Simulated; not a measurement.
# Hf2Ga4, PBE: a self-consistent calculation at fixed positions

Program: an electronic-structure code (development build), plane waves with its own PAW datasets. The cell is a known structure type with other elements put in, at an estimated volume. It was generated, and needn't be a real material.

## Input

Lengths are in Å, energies in eV and positions fractional. Keys for the starting density, mixing and convergence are left out.

```yaml
crystal:
  lattice:
    - [0.0, 3.876583, 3.876583]
    - [3.876583, 0.0, 3.876583]
    - [3.876583, 3.876583, 0.0]
  atoms:
    - { symbol: Hf, position: [0.0, 0.0, 0.0] }
    - { symbol: Hf, position: [0.25, 0.25, 0.25] }
    - { symbol: Ga, position: [0.625, 0.625, 0.625] }
    - { symbol: Ga, position: [0.125, 0.625, 0.625] }
    - { symbol: Ga, position: [0.625, 0.625, 0.125] }
    - { symbol: Ga, position: [0.625, 0.125, 0.625] }
kpoints:
  mp_grid: { grid: [4, 4, 4], shift: [0.0, 0.0, 0.0] }
magnetization:
  spin_polarized: false
scf:
  occupations: { method: fermi_dirac }
  lower_state_search: "off"
hamiltonian:
  pseudopotentials: { kind: paw }
  xc: pbe
basis:
  ecutwfc: 420
```

## Result

- Free energy: -46576.4488 eV per cell, -7762.7415 eV per atom (its zero depends on the PAW datasets)
- Energy extrapolated to zero smearing: -46576.3965 eV per cell
- Valence electrons: 104
- k-points at the start of the run: 8
- Spin: not polarised

Electrons near each atom are the smooth valence density's integral over a sphere (radii in Å: Hf 1.40, Ga 1.40). The spheres may overlap, only waves up to 11 Å⁻¹ are summed, and the values aren't ionic charges.

| Atom | Electrons |
|---|---|
| Hf 1 | 23.75 |
| Hf 2 | 23.75 |
| Ga 3 | 12.08 |
| Ga 4 | 12.08 |
| Ga 5 | 12.08 |
| Ga 6 | 12.08 |

Long-wave Fourier components of the smooth valence density, as its integral over the cell times exp(-iG·r), in electrons:

| h k l | d, Å | Re | Im |
|---|---|---|---|
| 0 0 1 | 4.476 | 5.95 | -5.95 |
| 0 1 0 | 4.476 | 5.95 | -5.95 |
| 1 0 0 | 4.476 | 5.95 | -5.95 |
| 1 1 1 | 4.476 | 5.95 | 5.95 |
| 0 1 -1 | 2.741 | 32.4 | 0.00 |
| 1 0 -1 | 2.741 | 32.4 | 0.00 |
| 1 1 2 | 2.741 | 32.4 | 0.00 |
| 1 -1 0 | 2.741 | 32.4 | 0.00 |
| 1 2 1 | 2.741 | 32.4 | 0.00 |
| 2 1 1 | 2.741 | 32.4 | 0.00 |
| 0 1 2 | 2.338 | 25.2 | 25.2 |
| 0 2 1 | 2.338 | 25.2 | 25.2 |
| 1 0 2 | 2.338 | 25.2 | 25.2 |
| 1 1 -1 | 2.338 | 25.2 | -25.2 |

This state isn't known to be the ground state.
